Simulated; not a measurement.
# B2Os3Lu, r2SCAN: a self-consistent calculation at fixed positions

Program: an electronic-structure code (development build), plane waves with its own PAW datasets. The cell is strained, with displaced atoms. It was generated, and needn't be a real material.

## Input

Lengths are in Å, energies in eV and positions fractional. Keys for the starting density, mixing and convergence are left out.

```yaml
crystal:
  lattice:
    - [5.60857, 0.016073, 0.039415]
    - [-2.790365, 4.849712, -0.00304]
    - [0.022139, 0.01081, 3.133401]
  atoms:
    - { symbol: B, position: [0.341364, 0.646893, 0.973171] }
    - { symbol: B, position: [0.707754, 0.344323, 0.973032] }
    - { symbol: Os, position: [0.524645, 0.013747, 0.364065] }
    - { symbol: Os, position: [0.515521, 0.491861, 0.479402] }
    - { symbol: Os, position: [0.008426, 0.45589, 0.474053] }
    - { symbol: Lu, position: [0.9943, 0.980364, 0.002326] }
kpoints:
  mp_grid: { grid: [4, 4, 6], shift: [0.0, 0.5, 0.5] }
magnetization:
  spin_polarized: false
scf:
  occupations: { method: fermi_dirac }
  lower_state_search: "off"
hamiltonian:
  pseudopotentials: { kind: paw }
  xc: r2scan
basis:
  ecutwfc: 500
```

## Result

- Free energy: -49250.7592 eV per cell, -8208.4599 eV per atom (its zero depends on the PAW datasets)
- Energy extrapolated to zero smearing: -49250.6898 eV per cell
- Valence electrons: 79
- k-points at the start of the run: 48
- Spin: not polarised

Electrons near each atom are the smooth valence density's integral over a sphere (radii in Å: B 1.15, Os 1.40, Lu 1.40). The spheres may overlap, only waves up to 11 Å⁻¹ are summed, and the values aren't ionic charges.

| Atom | Electrons |
|---|---|
| B 1 | 3.06 |
| B 2 | 3.33 |
| Os 3 | 15.09 |
| Os 4 | 15.03 |
| Os 5 | 15.16 |
| Lu 6 | 22.86 |

Long-wave Fourier components of the smooth valence density, as its integral over the cell times exp(-iG·r), in electrons:

| h k l | d, Å | Re | Im |
|---|---|---|---|
| 1 0 0 | 4.869 | 6.79 | 3.60 |
| 0 1 0 | 4.858 | 6.14 | -2.72 |
| 1 -1 0 | 4.845 | 6.69 | 1.68 |
| 0 0 1 | 3.133 | -4.48 | -9.76 |
| 1 1 0 | 2.811 | 10.4 | 2.08 |
| 2 -1 0 | 2.804 | 10.8 | 1.74 |
| 1 -2 0 | 2.798 | 8.50 | -7.23 |
| 1 0 1 | 2.654 | 21.0 | 4.84 |
| 1 -1 1 | 2.642 | 20.0 | 2.81 |
| 0 1 1 | 2.641 | 23.7 | 0.71 |
| 0 1 -1 | 2.625 | 25.3 | 8.99 |
| 1 -1 -1 | 2.620 | 18.7 | -8.56 |
| 1 0 -1 | 2.616 | 18.9 | -5.59 |
| 2 0 0 | 2.434 | 34.3 | -2.81 |

This state isn't known to be the ground state.
